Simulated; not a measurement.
# SnCs2Br6, PBE: a self-consistent calculation at fixed positions

Program: an electronic-structure code (development build), plane waves with its own PAW datasets. The cell is a known structure type with other elements put in, at an estimated volume. It was generated, and needn't be a real material.

## Input

Lengths are in Å, energies in eV and positions fractional. Keys for the starting density, mixing and convergence are left out.

```yaml
crystal:
  lattice:
    - [0.0, 5.423674, 5.423674]
    - [5.423674, 0.0, 5.423674]
    - [5.423674, 5.423674, 0.0]
  atoms:
    - { symbol: Sn, position: [0.0, 0.0, 0.0] }
    - { symbol: Cs, position: [0.25, 0.25, 0.25] }
    - { symbol: Cs, position: [0.75, 0.75, 0.75] }
    - { symbol: Br, position: [0.765, 0.235, 0.235] }
    - { symbol: Br, position: [0.235, 0.765, 0.235] }
    - { symbol: Br, position: [0.235, 0.765, 0.765] }
    - { symbol: Br, position: [0.765, 0.235, 0.765] }
    - { symbol: Br, position: [0.235, 0.235, 0.765] }
    - { symbol: Br, position: [0.765, 0.765, 0.235] }
kpoints:
  mp_grid: { grid: [3, 3, 3], shift: [0.0, 0.0, 0.0] }
magnetization:
  spin_polarized: false
scf:
  occupations: { method: gaussian, width: 0.1278 }
  lower_state_search: "off"
hamiltonian:
  pseudopotentials: { kind: paw }
  xc: pbe
basis:
  ecutwfc: 420
```

## Result

- Free energy: -34075.8124 eV per cell, -3786.2014 eV per atom (its zero depends on the PAW datasets)
- Energy extrapolated to zero smearing: -34075.8124 eV per cell
- Valence electrons: 74
- k-points at the start of the run: 4
- Spin: not polarised

Electrons near each atom are the smooth valence density's integral over a sphere (radii in Å: Sn 1.40, Cs 1.40, Br 1.40). The spheres may overlap, only waves up to 11 Å⁻¹ are summed, and the values aren't ionic charges.

| Atom | Electrons |
|---|---|
| Sn 1 | 12.34 |
| Cs 2 | 6.68 |
| Cs 3 | 6.68 |
| Br 4 | 6.12 |
| Br 5 | 6.12 |
| Br 6 | 6.12 |
| Br 7 | 6.12 |
| Br 8 | 6.12 |
| Br 9 | 6.12 |

Long-wave Fourier components of the smooth valence density, as its integral over the cell times exp(-iG·r), in electrons:

| h k l | d, Å | Re | Im |
|---|---|---|---|
| 0 0 1 | 6.263 | 15.2 | 0.00 |
| 0 1 0 | 6.263 | 15.2 | 0.00 |
| 1 0 0 | 6.263 | 15.2 | 0.00 |
| 1 1 1 | 6.263 | 15.2 | 0.00 |
| 0 1 1 | 5.424 | 9.97 | 0.00 |
| 1 0 1 | 5.424 | 9.97 | 0.00 |
| 1 1 0 | 5.424 | 9.97 | 0.00 |
| 0 1 -1 | 3.835 | 10.4 | 0.00 |
| 1 0 -1 | 3.835 | 10.4 | 0.00 |
| 1 1 2 | 3.835 | 10.4 | 0.00 |
| 1 2 1 | 3.835 | 10.4 | 0.00 |
| 1 -1 0 | 3.835 | 10.4 | 0.00 |
| 2 1 1 | 3.835 | 10.4 | 0.00 |
| 1 1 -1 | 3.271 | 7.98 | 0.00 |

This state isn't known to be the ground state.
